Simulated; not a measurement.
# Sr2V2As2, HSE06: a self-consistent calculation at fixed positions

Program: an electronic-structure code (development build), plane waves with its own PAW datasets. The cell is a known structure type with other elements put in, then strained and with its atoms displaced. It was generated, and needn't be a real material.

## Input

Lengths are in Å, energies in eV and positions fractional. Keys for the starting density, mixing and convergence are left out.

```yaml
crystal:
  lattice:
    - [4.126608, -0.070408, 0.089543]
    - [-0.070408, 4.34609, 0.073894]
    - [0.155967, 0.128709, 7.174621]
  atoms:
    - { symbol: Sr, position: [0.000661, 0.477914, 0.351212] }
    - { symbol: Sr, position: [0.488093, 0.985512, 0.632577] }
    - { symbol: V, position: [0.031745, 0.000475, 0.994215], spin: 2.0 }
    - { symbol: V, position: [0.504743, 0.515452, 0.004547], spin: -2.0 }
    - { symbol: As, position: [0.976539, 0.460067, 0.718821] }
    - { symbol: As, position: [0.480537, 0.007909, 0.277327] }
kpoints:
  mp_grid: { grid: [5, 4, 3], shift: [0, 0, 0] }
magnetization:
  spin_polarized: true
scf:
  occupations: { method: fermi_dirac, width: 0.0268 }
hamiltonian:
  pseudopotentials: { kind: paw }
  xc: hse06
basis:
  ecutwfc: 420
```

## Result

- Free energy: -22632.1255 eV per cell, -3772.0209 eV per atom (its zero depends on the PAW datasets)
- Energy extrapolated to zero smearing: -22632.1252 eV per cell
- Valence electrons: 76
- k-points at the start of the run: 31
- Spin: collinear
- Total spin moment of the cell: about 0.0 μB

Electrons near each atom are the smooth valence density's integral over a sphere (radii in Å: Sr 1.40, V 1.40, As 1.40). The spheres may overlap, only waves up to 11 Å⁻¹ are summed, and the values aren't ionic charges. The spin moments are the program's own, from other spheres that don't overlap.

| Atom | Electrons | Spin moment, μB |
|---|---|---|
| Sr 1 | 8.28 | 0.00 |
| Sr 2 | 8.29 | 0.00 |
| V 3 | 11.87 | 2.69 |
| V 4 | 11.86 | -2.70 |
| As 5 | 14.28 | 0.01 |
| As 6 | 14.33 | -0.01 |

Long-wave Fourier components of the smooth valence density, as its integral over the cell times exp(-iG·r), in electrons:

| h k l | d, Å | Re | Im |
|---|---|---|---|
| 0 0 1 | 7.166 | 7.95 | -0.51 |
| 0 1 0 | 4.342 | 0.48 | -2.98 |
| 1 0 0 | 4.122 | -0.24 | -2.00 |
| 0 1 1 | 3.774 | 0.98 | -11.0 |
| 0 1 -1 | 3.656 | -1.42 | 14.3 |
| 1 0 1 | 3.643 | -2.66 | 12.5 |
| 0 0 2 | 3.583 | -4.64 | -0.58 |
| 1 0 -1 | 3.506 | 2.57 | -15.1 |
| 1 -1 0 | 3.042 | -13.0 | -1.01 |
| 1 1 0 | 2.939 | -11.9 | -8.73 |
| 0 1 2 | 2.814 | 0.61 | 3.28 |
| 1 -1 1 | 2.808 | 22.6 | -1.07 |
| 1 -1 -1 | 2.793 | 26.7 | -1.56 |
| 1 1 1 | 2.775 | 27.4 | 0.10 |

This state isn't known to be the ground state.
